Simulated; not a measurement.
# Ba2Zr2F12, PBE: a self-consistent calculation at fixed positions

Program: an electronic-structure code (development build), plane waves with its own PAW datasets. The cell matches entry 1545777 of the Crystallography Open Database, at 0.997 times its volume per atom.

## Input

Lengths are in Å, energies in eV and positions fractional. Keys for the starting density, mixing and convergence are left out.

```yaml
crystal:
  lattice:
    - [3.837143, 5.673536, 0.0]
    - [3.837143, -5.673536, 0.0]
    - [0.0, 0.0, -5.506183]
  atoms:
    - { symbol: Ba, position: [0.25, 0.75, 0.5584] }
    - { symbol: Ba, position: [0.75, 0.25, 0.4416] }
    - { symbol: Zr, position: [0.25, 0.25, 0.0] }
    - { symbol: Zr, position: [0.75, 0.75, 0.0] }
    - { symbol: F, position: [0.43, 0.57, 0.847] }
    - { symbol: F, position: [0.07, 0.93, 0.847] }
    - { symbol: F, position: [0.57, 0.43, 0.153] }
    - { symbol: F, position: [0.93, 0.07, 0.153] }
    - { symbol: F, position: [0.677, 0.927, 0.753] }
    - { symbol: F, position: [0.823, 0.573, 0.753] }
    - { symbol: F, position: [0.927, 0.677, 0.247] }
    - { symbol: F, position: [0.573, 0.823, 0.247] }
    - { symbol: F, position: [0.323, 0.073, 0.247] }
    - { symbol: F, position: [0.177, 0.427, 0.247] }
    - { symbol: F, position: [0.073, 0.323, 0.753] }
    - { symbol: F, position: [0.427, 0.177, 0.753] }
kpoints:
  mp_grid: { grid: [3, 3, 3], shift: [0.5, 0.5, 0.0] }
magnetization:
  spin_polarized: false
scf:
  occupations: { method: fermi_dirac }
  lower_state_search: "off"
hamiltonian:
  pseudopotentials: { kind: paw }
  xc: pbe
basis:
  ecutwfc: 420
```

## Result

- Free energy: -29995.0874 eV per cell, -1874.6930 eV per atom (its zero depends on the PAW datasets)
- Energy extrapolated to zero smearing: -29995.0874 eV per cell
- Valence electrons: 128
- k-points at the start of the run: 8
- Spin: not polarised

Electrons near each atom are the smooth valence density's integral over a sphere (radii in Å: Ba 1.40, Zr 1.40, F 0.96). The spheres may overlap, only waves up to 11 Å⁻¹ are summed, and the values aren't ionic charges.

| Atom | Electrons |
|---|---|
| Ba 1 | 7.35 |
| Ba 2 | 7.35 |
| Zr 3 | 10.36 |
| Zr 4 | 10.36 |
| F 5 | 6.75 |
| F 6 | 6.75 |
| F 7 | 6.75 |
| F 8 | 6.75 |
| F 9 | 6.75 |
| F 10 | 6.75 |
| F 11 | 6.75 |
| F 12 | 6.75 |
| F 13 | 6.75 |
| F 14 | 6.75 |
| F 15 | 6.75 |
| F 16 | 6.75 |

Long-wave Fourier components of the smooth valence density, as its integral over the cell times exp(-iG·r), in electrons:

| h k l | d, Å | Re | Im |
|---|---|---|---|
| 1 -1 0 | 5.673 | 21.4 | 0.00 |
| 0 0 1 | 5.506 | 21.5 | 0.00 |
| 0 1 1 | 4.162 | -1.23 | 0.00 |
| 0 1 -1 | 4.162 | 1.23 | 0.00 |
| 1 0 1 | 4.162 | 1.23 | 0.00 |
| 1 0 -1 | 4.162 | -1.23 | 0.00 |
| 1 -1 1 | 3.951 | 33.3 | 0.00 |
| 1 -1 -1 | 3.951 | 33.3 | 0.00 |
| 1 1 0 | 3.837 | -19.0 | 0.00 |
| 0 2 0 | 3.179 | -5.51 | 0.00 |
| 2 0 0 | 3.179 | -5.51 | 0.00 |
| 1 1 1 | 3.148 | -7.00 | 0.00 |
| 1 1 -1 | 3.148 | -7.00 | 0.00 |
| 1 -2 1 | 2.888 | 5.01 | 0.00 |

This state isn't known to be the ground state.
